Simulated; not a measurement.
# P2Zn2Ge4, PBE: a self-consistent calculation at fixed positions

Program: an electronic-structure code (development build), plane waves with its own PAW datasets. The cell is a known structure type with other elements put in, then strained and with its atoms displaced. It was generated, and needn't be a real material.

## Input

Lengths are in Å, energies in eV and positions fractional. Keys for the starting density, mixing and convergence are left out.

```yaml
crystal:
  lattice:
    - [4.111496, 3.224474, -0.001873]
    - [4.126902, -3.244123, 0.008135]
    - [-0.003806, 0.007758, -4.997518]
  atoms:
    - { symbol: P, position: [0.241518, 0.764538, 0.784782] }
    - { symbol: P, position: [0.727016, 0.262189, 0.273805] }
    - { symbol: Zn, position: [0.497713, 0.483094, 0.018468] }
    - { symbol: Zn, position: [0.505799, 0.512567, 0.489004] }
    - { symbol: Ge, position: [0.685411, 0.958881, 0.757674] }
    - { symbol: Ge, position: [0.30184, 0.036087, 0.281033] }
    - { symbol: Ge, position: [0.964069, 0.706633, 0.208104] }
    - { symbol: Ge, position: [0.026502, 0.301169, 0.767173] }
kpoints:
  mp_grid: { grid: [4, 4, 4], shift: [0.0, 0.0, 0.5] }
magnetization:
  spin_polarized: false
scf:
  occupations: { method: fermi_dirac }
  lower_state_search: "off"
hamiltonian:
  pseudopotentials: { kind: paw }
  xc: pbe
basis:
  ecutwfc: 420
```

## Result

- Free energy: -25323.0120 eV per cell, -3165.3765 eV per atom (its zero depends on the PAW datasets)
- Energy extrapolated to zero smearing: -25322.9566 eV per cell
- Valence electrons: 90
- k-points at the start of the run: 32
- Spin: not polarised

Electrons near each atom are the smooth valence density's integral over a sphere (radii in Å: P 1.39, Zn 1.40, Ge 1.40). The spheres may overlap, only waves up to 11 Å⁻¹ are summed, and the values aren't ionic charges.

| Atom | Electrons |
|---|---|
| P 1 | 4.82 |
| P 2 | 5.43 |
| Zn 3 | 12.19 |
| Zn 4 | 12.16 |
| Ge 5 | 12.67 |
| Ge 6 | 12.70 |
| Ge 7 | 12.72 |
| Ge 8 | 12.65 |

Long-wave Fourier components of the smooth valence density, as its integral over the cell times exp(-iG·r), in electrons:

| h k l | d, Å | Re | Im |
|---|---|---|---|
| 0 1 0 | 5.099 | -4.37 | 0.24 |
| 1 0 0 | 5.076 | -6.12 | 0.57 |
| 0 0 1 | 4.997 | 2.83 | -1.44 |
| 1 1 0 | 4.119 | 1.82 | -0.62 |
| 0 1 -1 | 3.575 | -12.3 | -0.28 |
| 1 0 1 | 3.564 | -6.30 | 3.23 |
| 0 1 1 | 3.563 | 7.40 | 3.00 |
| 1 0 -1 | 3.558 | 15.0 | -0.27 |
| 1 -1 0 | 3.234 | 8.87 | -1.40 |
| 1 1 -1 | 3.181 | -2.23 | 8.04 |
| 1 1 1 | 3.176 | 0.37 | 2.62 |
| 1 -1 1 | 2.719 | -36.0 | -3.13 |
| 1 -1 -1 | 2.711 | 35.3 | 2.68 |
| 0 2 0 | 2.550 | 13.6 | 2.05 |

This state isn't known to be the ground state.
